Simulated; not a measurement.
# La4Te4, a composed functional: a self-consistent calculation at fixed positions

Program: an electronic-structure code (development build), plane waves with its own PAW datasets. The cell is strained, with displaced atoms. It was generated, and needn't be a real material.

## Input

Lengths are in Å, energies in eV and positions fractional. Keys for the starting density, mixing and convergence are left out.

```yaml
crystal:
  lattice:
    - [-3.129325, 6.379011, 3.074283]
    - [3.146811, -3.210488, 6.208019]
    - [3.232876, 3.252335, -0.022109]
  atoms:
    - { symbol: La, position: [0.985056, 0.980091, 0.98031] }
    - { symbol: La, position: [0.003856, 0.506055, 0.490364] }
    - { symbol: La, position: [0.514696, 0.750325, 0.790003] }
    - { symbol: La, position: [0.516722, 0.266947, 0.259216] }
    - { symbol: Te, position: [0.217981, 0.353823, 0.868259] }
    - { symbol: Te, position: [0.244985, 0.840429, 0.39605] }
    - { symbol: Te, position: [0.750639, 0.111245, 0.615674] }
    - { symbol: Te, position: [0.786779, 0.622265, 0.090616] }
kpoints:
  mp_grid: { grid: [3, 3, 4], shift: [0.5, 0.5, 0.5] }
magnetization:
  spin_polarized: false
scf:
  occupations: { method: fermi_dirac }
  lower_state_search: "off"
hamiltonian:
  pseudopotentials: { kind: paw }
  xc:
    exchange: { pbe: { weight: 1.0, kappa: 1.035, mu: 0.1658 } }
    correlation: pbesol
basis:
  ecutwfc: 420
```

## Result

- Free energy: -52620.0715 eV per cell, -6577.5089 eV per atom (its zero depends on the PAW datasets)
- Energy extrapolated to zero smearing: -52619.9963 eV per cell
- Valence electrons: 108
- k-points at the start of the run: 18
- Spin: not polarised

Electrons near each atom are the smooth valence density's integral over a sphere (radii in Å: La 1.40, Te 1.40). The spheres may overlap, only waves up to 11 Å⁻¹ are summed, and the values aren't ionic charges.

| Atom | Electrons |
|---|---|
| La 1 | 8.32 |
| La 2 | 8.36 |
| La 3 | 8.25 |
| La 4 | 8.21 |
| Te 5 | 14.29 |
| Te 6 | 14.33 |
| Te 7 | 14.32 |
| Te 8 | 14.40 |

Long-wave Fourier components of the smooth valence density, as its integral over the cell times exp(-iG·r), in electrons:

| h k l | d, Å | Re | Im |
|---|---|---|---|
| 0 1 0 | 7.517 | -1.36 | 3.00 |
| 1 0 0 | 7.250 | 6.79 | 2.34 |
| 1 -1 0 | 5.815 | -3.32 | 0.96 |
| 1 1 0 | 4.774 | -2.34 | 3.75 |
| 0 0 1 | 4.373 | 0.93 | 3.37 |
| 1 0 1 | 4.371 | 2.04 | 4.06 |
| 1 -1 1 | 3.899 | 2.00 | 2.69 |
| 0 1 1 | 3.861 | -1.15 | 3.72 |
| 0 2 0 | 3.759 | -5.34 | 0.94 |
| 0 1 -1 | 3.704 | -21.9 | -2.38 |
| 1 1 1 | 3.669 | -22.5 | -8.40 |
| 1 -2 0 | 3.639 | -21.2 | 9.41 |
| 2 0 0 | 3.625 | -20.8 | -1.39 |
| 2 -1 0 | 3.547 | 4.59 | 0.19 |

This state isn't known to be the ground state.
